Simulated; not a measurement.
# SbCl6Rb2, a composed functional: a self-consistent calculation at fixed positions

Program: an electronic-structure code (development build), plane waves with its own PAW datasets. The cell is strained, with displaced atoms. It was generated, and needn't be a real material.

## Input

Lengths are in Å, energies in eV and positions fractional. Keys for the starting density, mixing and convergence are left out.

```yaml
crystal:
  lattice:
    - [0.021617, 5.107668, 5.087411]
    - [5.160877, -0.016887, 5.125915]
    - [5.13358, 5.118874, 0.010411]
  atoms:
    - { symbol: Sb, position: [0.986884, 0.980655, 0.994817] }
    - { symbol: Cl, position: [0.74905, 0.296629, 0.19705] }
    - { symbol: Cl, position: [0.212304, 0.781222, 0.24223] }
    - { symbol: Cl, position: [0.237473, 0.711209, 0.803948] }
    - { symbol: Cl, position: [0.798734, 0.221028, 0.786218] }
    - { symbol: Cl, position: [0.21691, 0.235898, 0.751335] }
    - { symbol: Cl, position: [0.795862, 0.758725, 0.205441] }
    - { symbol: Rb, position: [0.281369, 0.286031, 0.208101] }
    - { symbol: Rb, position: [0.766396, 0.791194, 0.794782] }
kpoints:
  mp_grid: { grid: [3, 3, 3], shift: [0.5, 0.5, 0.0] }
magnetization:
  spin_polarized: false
scf:
  occupations: { method: fermi_dirac }
  lower_state_search: "off"
hamiltonian:
  pseudopotentials: { kind: paw }
  xc: { exchange: r2scan, correlation: pbe }
basis:
  ecutwfc: 500
```

## Result

- Free energy: -19566.5487 eV per cell, -2174.0610 eV per atom (its zero depends on the PAW datasets)
- Energy extrapolated to zero smearing: -19566.4996 eV per cell
- Valence electrons: 75
- k-points at the start of the run: 14
- Spin: not polarised

Electrons near each atom are the smooth valence density's integral over a sphere (radii in Å: Sb 1.40, Cl 1.28, Rb 1.40). The spheres may overlap, only waves up to 11 Å⁻¹ are summed, and the values aren't ionic charges.

| Atom | Electrons |
|---|---|
| Sb 1 | 13.73 |
| Cl 2 | 6.24 |
| Cl 3 | 6.29 |
| Cl 4 | 6.33 |
| Cl 5 | 6.55 |
| Cl 6 | 6.29 |
| Cl 7 | 6.50 |
| Rb 8 | 7.46 |
| Rb 9 | 7.48 |

Long-wave Fourier components of the smooth valence density, as its integral over the cell times exp(-iG·r), in electrons:

| h k l | d, Å | Re | Im |
|---|---|---|---|
| 0 1 0 | 5.944 | 12.5 | 1.42 |
| 1 1 1 | 5.918 | 14.0 | 3.74 |
| 0 0 1 | 5.902 | 23.5 | 0.36 |
| 1 0 0 | 5.884 | 18.3 | 0.74 |
| 0 1 1 | 5.136 | 10.5 | 5.93 |
| 1 0 1 | 5.122 | 10.9 | 6.17 |
| 1 1 0 | 5.101 | 10.8 | 7.39 |
| 1 2 1 | 3.637 | 8.81 | -4.68 |
| 1 -1 0 | 3.629 | 12.3 | -0.32 |
| 1 1 2 | 3.625 | 10.0 | 2.94 |
| 0 1 -1 | 3.624 | 9.99 | -1.26 |
| 2 1 1 | 3.604 | 11.1 | -1.01 |
| 1 0 -1 | 3.602 | 12.1 | 0.68 |
| 0 2 1 | 3.105 | 9.66 | 3.44 |

This state isn't known to be the ground state.
